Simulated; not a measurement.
# F6Cs2Pt, PBE: a self-consistent calculation at fixed positions

Program: an electronic-structure code (development build), plane waves with its own PAW datasets. The cell is a known structure type with other elements put in, at an estimated volume. It was generated, and needn't be a real material.

## Input

Lengths are in Å, energies in eV and positions fractional. Keys for the starting density, mixing and convergence are left out.

```yaml
crystal:
  lattice:
    - [0.0, 4.395636, 4.395636]
    - [4.395636, 0.0, 4.395636]
    - [4.395636, 4.395636, 0.0]
  atoms:
    - { symbol: F, position: [0.7647, 0.2353, 0.2353] }
    - { symbol: F, position: [0.2353, 0.7647, 0.2353] }
    - { symbol: F, position: [0.2353, 0.7647, 0.7647] }
    - { symbol: F, position: [0.7647, 0.2353, 0.7647] }
    - { symbol: F, position: [0.2353, 0.2353, 0.7647] }
    - { symbol: F, position: [0.7647, 0.7647, 0.2353] }
    - { symbol: Cs, position: [0.25, 0.25, 0.25] }
    - { symbol: Cs, position: [0.75, 0.75, 0.75] }
    - { symbol: Pt, position: [0.0, 0.0, 0.0] }
kpoints:
  mp_grid: { grid: [4, 4, 4], shift: [0.0, 0.0, 0.0] }
magnetization:
  spin_polarized: false
scf:
  occupations: { method: fermi_dirac }
  lower_state_search: "off"
hamiltonian:
  pseudopotentials: { kind: paw }
  xc: pbe
basis:
  ecutwfc: 420
```

## Result

- Free energy: -28716.9697 eV per cell, -3190.7744 eV per atom (its zero depends on the PAW datasets)
- Energy extrapolated to zero smearing: -28716.9696 eV per cell
- Valence electrons: 78
- k-points at the start of the run: 8
- Spin: not polarised

Electrons near each atom are the smooth valence density's integral over a sphere (radii in Å: F 0.96, Cs 1.40, Pt 1.40). The spheres may overlap, only waves up to 11 Å⁻¹ are summed, and the values aren't ionic charges.

| Atom | Electrons |
|---|---|
| F 1 | 6.63 |
| F 2 | 6.63 |
| F 3 | 6.63 |
| F 4 | 6.63 |
| F 5 | 6.63 |
| F 6 | 6.63 |
| Cs 7 | 6.71 |
| Cs 8 | 6.71 |
| Pt 9 | 16.85 |

Long-wave Fourier components of the smooth valence density, as the integral over the cell of the density times exp(-iG·r), in electrons:

| h k l | d, Å | Re | Im |
|---|---|---|---|
| 0 0 1 | 5.076 | 18.0 | 0.00 |
| 0 1 0 | 5.076 | 18.0 | 0.00 |
| 1 0 0 | 5.076 | 18.0 | 0.00 |
| 1 1 1 | 5.076 | 18.0 | 0.00 |
| 0 1 1 | 4.396 | 16.0 | 0.00 |
| 1 0 1 | 4.396 | 16.0 | 0.00 |
| 1 1 0 | 4.396 | 16.0 | 0.00 |
| 0 1 -1 | 3.108 | 6.59 | 0.00 |
| 1 0 -1 | 3.108 | 6.59 | 0.00 |
| 1 1 2 | 3.108 | 6.59 | 0.00 |
| 1 2 1 | 3.108 | 6.59 | 0.00 |
| 1 -1 0 | 3.108 | 6.59 | 0.00 |
| 2 1 1 | 3.108 | 6.59 | 0.00 |
| 0 1 2 | 2.651 | 8.48 | 0.00 |

This state isn't known to be the ground state.
